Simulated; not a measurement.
# Sb2Cd2Br2S4, PBE: a self-consistent calculation at fixed positions

Program: an electronic-structure code (development build), plane waves with its own PAW datasets. The cell matches entry 4001492 of the Crystallography Open Database, at 1.040 times its volume per atom.

## Input

Lengths are in Å, energies in eV and positions fractional. Keys for the starting density, mixing and convergence are left out.

```yaml
crystal:
  lattice:
    - [0.0, 3.983308, 0.0]
    - [6.555079, -1.991654, 0.0]
    - [0.18964, 0.0, -9.78772]
  atoms:
    - { symbol: Sb, position: [0.28673, 0.57346, 0.31185] }
    - { symbol: Sb, position: [0.71327, 0.42654, 0.68815] }
    - { symbol: Cd, position: [0.0, 0.0, 0.0] }
    - { symbol: Cd, position: [0.0, 0.0, 0.5] }
    - { symbol: Br, position: [0.36487, 0.72974, 0.92411] }
    - { symbol: Br, position: [0.63513, 0.27026, 0.07589] }
    - { symbol: S, position: [0.35424, 0.70848, 0.54971] }
    - { symbol: S, position: [0.64576, 0.29152, 0.45029] }
    - { symbol: S, position: [0.91539, 0.83078, 0.25877] }
    - { symbol: S, position: [0.08461, 0.16922, 0.74123] }
kpoints:
  mp_grid: { grid: [5, 3, 2], shift: [0.5, 0.0, 0.5] }
magnetization:
  spin_polarized: false
scf:
  occupations: { method: fermi_dirac }
  lower_state_search: "off"
hamiltonian:
  pseudopotentials: { kind: paw }
  xc: pbe
basis:
  ecutwfc: 420
```

## Result

- Free energy: -38657.6843 eV per cell, -3865.7684 eV per atom (its zero depends on the PAW datasets)
- Energy extrapolated to zero smearing: -38657.6843 eV per cell
- Valence electrons: 108
- k-points at the start of the run: 15
- Spin: not polarised

Electrons near each atom are the smooth valence density's integral over a sphere (radii in Å: Sb 1.40, Cd 1.40, Br 1.40, S 1.32). The spheres may overlap, only waves up to 11 Å⁻¹ are summed, and the values aren't ionic charges.

| Atom | Electrons |
|---|---|
| Sb 1 | 12.87 |
| Sb 2 | 12.87 |
| Cd 3 | 18.58 |
| Cd 4 | 18.61 |
| Br 5 | 6.06 |
| Br 6 | 6.06 |
| S 7 | 5.28 |
| S 8 | 5.28 |
| S 9 | 5.27 |
| S 10 | 5.27 |

Long-wave Fourier components of the smooth valence density, as its integral over the cell times exp(-iG·r), in electrons:

| h k l | d, Å | Re | Im |
|---|---|---|---|
| 0 0 1 | 9.788 | -10.3 | 0.00 |
| 0 1 0 | 6.554 | 13.7 | 0.00 |
| 0 1 1 | 5.495 | 19.7 | 0.00 |
| 0 1 -1 | 5.398 | -1.41 | 0.00 |
| 0 0 2 | 4.894 | 21.2 | 0.00 |
| 0 1 2 | 3.958 | 28.9 | 0.00 |
| 0 1 -2 | 3.885 | 48.4 | 0.00 |
| 1 0 0 | 3.811 | 22.3 | 0.00 |
| 1 -1 0 | 3.811 | 22.3 | 0.00 |
| 1 0 1 | 3.558 | -9.45 | 0.00 |
| 1 -1 -1 | 3.558 | -9.44 | 0.00 |
| 1 0 -1 | 3.545 | 11.1 | 0.00 |
| 1 -1 1 | 3.545 | 11.1 | 0.00 |
| 0 2 0 | 3.277 | 24.8 | 0.00 |

This state isn't known to be the ground state.
